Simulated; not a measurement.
# SnCl3, r2SCAN: a self-consistent calculation at fixed positions

Program: an electronic-structure code (development build), plane waves with its own PAW datasets. The system is an isolated atom, molecule or cluster in a periodic box.

## Input

Lengths are in Å, energies in eV and positions fractional. Keys for the starting density, mixing and convergence are left out.

```yaml
crystal:
  lattice:
    - [14.939215, 0.0, 0.0]
    - [0.0, 14.858925, 0.0]
    - [0.0, 0.0, 12.353227]
  atoms:
    - { symbol: Sn, position: [0.503146637, 0.4728412, 0.447476289] }
    - { symbol: Cl, position: [0.370017861, 0.421789018, 0.552523711] }
    - { symbol: Cl, position: [0.629982139, 0.372017236, 0.501587953] }
    - { symbol: Cl, position: [0.542037399, 0.627982764, 0.511974606] }
kpoints:
  mp_grid: { grid: [1, 1, 1], shift: [0.0, 0.0, 0.0] }
magnetization:
  spin_polarized: false
scf:
  occupations: { method: fermi_dirac }
  lower_state_search: "off"
hamiltonian:
  pseudopotentials: { kind: paw }
  xc: r2scan
total_charge: 1
basis:
  ecutwfc: 500
```

## Result

- Free energy: -9283.5473 eV per cell, -2320.8868 eV per atom (its zero depends on the PAW datasets)
- Energy extrapolated to zero smearing: -9283.5280 eV per cell
- Valence electrons: 34
- k-points at the start of the run: 1
- Spin: not polarised

Electrons near each atom are the smooth valence density's integral over a sphere (radii in Å: Sn 1.40, Cl 1.28). The spheres may overlap, only waves up to 11 Å⁻¹ are summed, and the values aren't ionic charges.

| Atom | Electrons |
|---|---|
| Sn 1 | 11.83 |
| Cl 2 | 6.00 |
| Cl 3 | 5.99 |
| Cl 4 | 5.99 |

Long-wave Fourier components of the smooth valence density, as its integral over the cell times exp(-iG·r), in electrons:

| h k l | d, Å | Re | Im |
|---|---|---|---|
| 1 0 0 | 14.939 | -28.6 | 2.03 |
| 0 1 0 | 14.859 | -28.0 | -5.35 |
| 0 0 1 | 12.353 | -31.7 | -1.34 |
| 1 1 0 | 10.535 | 23.9 | 2.38 |
| 1 -1 0 | 10.535 | 23.8 | -3.54 |
| 1 0 1 | 9.520 | 28.1 | -0.19 |
| 1 0 -1 | 9.520 | 25.2 | -4.12 |
| 0 1 1 | 9.499 | 26.0 | 6.54 |
| 0 1 -1 | 9.499 | 26.0 | 3.26 |
| 1 1 1 | 8.016 | -23.3 | -4.84 |
| 1 1 -1 | 8.016 | -21.3 | 1.00 |
| 1 -1 1 | 8.016 | -23.6 | 1.98 |
| 1 -1 -1 | 8.016 | -20.5 | 4.81 |
| 2 0 0 | 7.470 | 16.6 | -3.60 |

This state isn't known to be the ground state.
